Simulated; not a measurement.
# Na3F3O3Mo, PBE: a self-consistent calculation at fixed positions

Program: an electronic-structure code (development build), plane waves with its own PAW datasets. The cell matches entry 1532726 of the Crystallography Open Database, at 0.982 times its volume per atom.

## Input

Lengths are in Å, energies in eV and positions fractional. Keys for the starting density, mixing and convergence are left out.

```yaml
crystal:
  lattice:
    - [0.0, -3.194447, 4.595617]
    - [2.699188, -1.708472, -4.595617]
    - [5.802519, 0.0, 0.0]
  atoms:
    - { symbol: Na, position: [0.2275, 0.455, 0.3175] }
    - { symbol: F, position: [0.8246, 0.9566, 0.6908] }
    - { symbol: F, position: [0.3526, 0.1772, 0.6908] }
    - { symbol: F, position: [0.132, 0.4846, 0.6908] }
    - { symbol: O, position: [0.2542, 0.1548, 0.1533] }
    - { symbol: O, position: [0.6919, 0.9461, 0.1533] }
    - { symbol: O, position: [0.9006, 0.5925, 0.1533] }
    - { symbol: Mo, position: [0.0, 0.0, 0.0] }
    - { symbol: Na, position: [0.7349, 0.4698, 0.7953] }
    - { symbol: Na, position: [0.51, 0.02, 0.47] }
kpoints:
  mp_grid: { grid: [4, 5, 4], shift: [0.0, 0.5, 0.5] }
magnetization:
  spin_polarized: false
scf:
  occupations: { method: fermi_dirac }
  lower_state_search: "off"
hamiltonian:
  pseudopotentials: { kind: paw }
  xc: pbe
basis:
  ecutwfc: 420
```

## Result

- Free energy: -13551.2572 eV per cell, -1355.1257 eV per atom (its zero depends on the PAW datasets)
- Energy extrapolated to zero smearing: -13551.2572 eV per cell
- Valence electrons: 80
- k-points at the start of the run: 40
- Spin: not polarised

Electrons near each atom are the smooth valence density's integral over a sphere (radii in Å: Na 1.40, F 0.96, O 0.95, Mo 1.40). The spheres may overlap, only waves up to 11 Å⁻¹ are summed, and the values aren't ionic charges.

| Atom | Electrons |
|---|---|
| Na 1 | 8.41 |
| F 2 | 6.74 |
| F 3 | 6.74 |
| F 4 | 6.74 |
| O 5 | 5.75 |
| O 6 | 5.75 |
| O 7 | 5.75 |
| Mo 8 | 14.19 |
| Na 9 | 8.38 |
| Na 10 | 8.44 |

Long-wave Fourier components of the smooth valence density, as its integral over the cell times exp(-iG·r), in electrons:

| h k l | d, Å | Re | Im |
|---|---|---|---|
| 0 0 1 | 4.819 | 4.18 | 3.48 |
| 0 1 1 | 4.596 | 8.61 | 0.80 |
| 1 0 0 | 4.596 | 8.61 | -0.80 |
| 1 -1 0 | 4.596 | 8.61 | 0.80 |
| 0 1 0 | 4.026 | 8.47 | -8.57 |
| 1 0 1 | 4.026 | 8.47 | 8.57 |
| 1 -1 -1 | 4.026 | 8.47 | -8.57 |
| 0 1 2 | 2.898 | 20.2 | -5.92 |
| 1 0 -1 | 2.898 | 20.2 | 5.92 |
| 1 -1 1 | 2.898 | 20.2 | -5.92 |
| 1 -2 -1 | 2.798 | 14.8 | -1.93 |
| 1 1 1 | 2.798 | 14.8 | -1.93 |
| 2 -1 0 | 2.798 | 14.8 | 1.93 |
| 0 1 -1 | 2.483 | -1.27 | 4.47 |

This state isn't known to be the ground state.
